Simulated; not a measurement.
# Nd2P2As, PBE: a self-consistent calculation at fixed positions

Program: an electronic-structure code (development build), plane waves with its own PAW datasets. The cell is a crystal's, with a point defect. It was generated, and needn't be a real material.

## Input

Lengths are in Å, energies in eV and positions fractional. Keys for the starting density, mixing and convergence are left out.

```yaml
crystal:
  lattice:
    - [-6.124151, 3.189725, 2.854617]
    - [3.20691, -0.065792, 3.210077]
    - [3.06722, 3.126115, 0.073898]
  atoms:
    - { symbol: Nd, position: [0.991133, 0.00194, 0.977162] }
    - { symbol: Nd, position: [0.503982, 0.489307, 0.500066] }
    - { symbol: P, position: [0.255845, 0.737206, 0.797793] }
    - { symbol: P, position: [0.745662, 0.25729, 0.196325] }
    - { symbol: As, position: [0.81985, 0.465769, 0.48901] }
kpoints:
  mp_grid: { grid: [3, 5, 5], shift: [0.5, 0.5, 0.0] }
magnetization:
  spin_polarized: false
scf:
  occupations: { method: fermi_dirac }
  lower_state_search: "off"
hamiltonian:
  pseudopotentials: { kind: paw }
  xc: pbe
basis:
  ecutwfc: 420
```

## Result

- Free energy: -21026.9915 eV per cell, -4205.3983 eV per atom (its zero depends on the PAW datasets)
- Energy extrapolated to zero smearing: -21026.4526 eV per cell
- Valence electrons: 53
- k-points at the start of the run: 38
- Spin: not polarised

Electrons near each atom are the smooth valence density's integral over a sphere (radii in Å: Nd 1.40, P 1.39, As 1.40). The spheres may overlap, only waves up to 11 Å⁻¹ are summed, and the values aren't ionic charges.

| Atom | Electrons |
|---|---|
| Nd 1 | 11.71 |
| Nd 2 | 11.65 |
| P 3 | 4.32 |
| P 4 | 5.46 |
| As 5 | 15.29 |

Long-wave Fourier components of the smooth valence density, as its integral over the cell times exp(-iG·r), in electrons:

| h k l | d, Å | Re | Im |
|---|---|---|---|
| 1 0 0 | 7.032 | 5.58 | 13.4 |
| 0 1 0 | 3.842 | -11.7 | -3.11 |
| 1 -1 -1 | 3.783 | 6.43 | 8.97 |
| 0 0 1 | 3.771 | -9.85 | 0.45 |
| 1 -1 0 | 3.736 | 4.19 | -9.22 |
| 0 1 1 | 3.634 | 22.0 | 4.56 |
| 1 0 -1 | 3.517 | 5.50 | -10.5 |
| 2 0 0 | 3.516 | 3.58 | 9.10 |
| 1 0 1 | 3.158 | 13.8 | -8.55 |
| 1 1 0 | 3.097 | 15.2 | -9.47 |
| 2 -1 -1 | 3.094 | 13.2 | 8.39 |
| 2 -1 0 | 2.936 | 5.07 | -7.19 |
| 1 1 1 | 2.863 | 2.41 | 10.7 |
| 2 0 -1 | 2.755 | 4.89 | -7.58 |

This state isn't known to be the ground state.
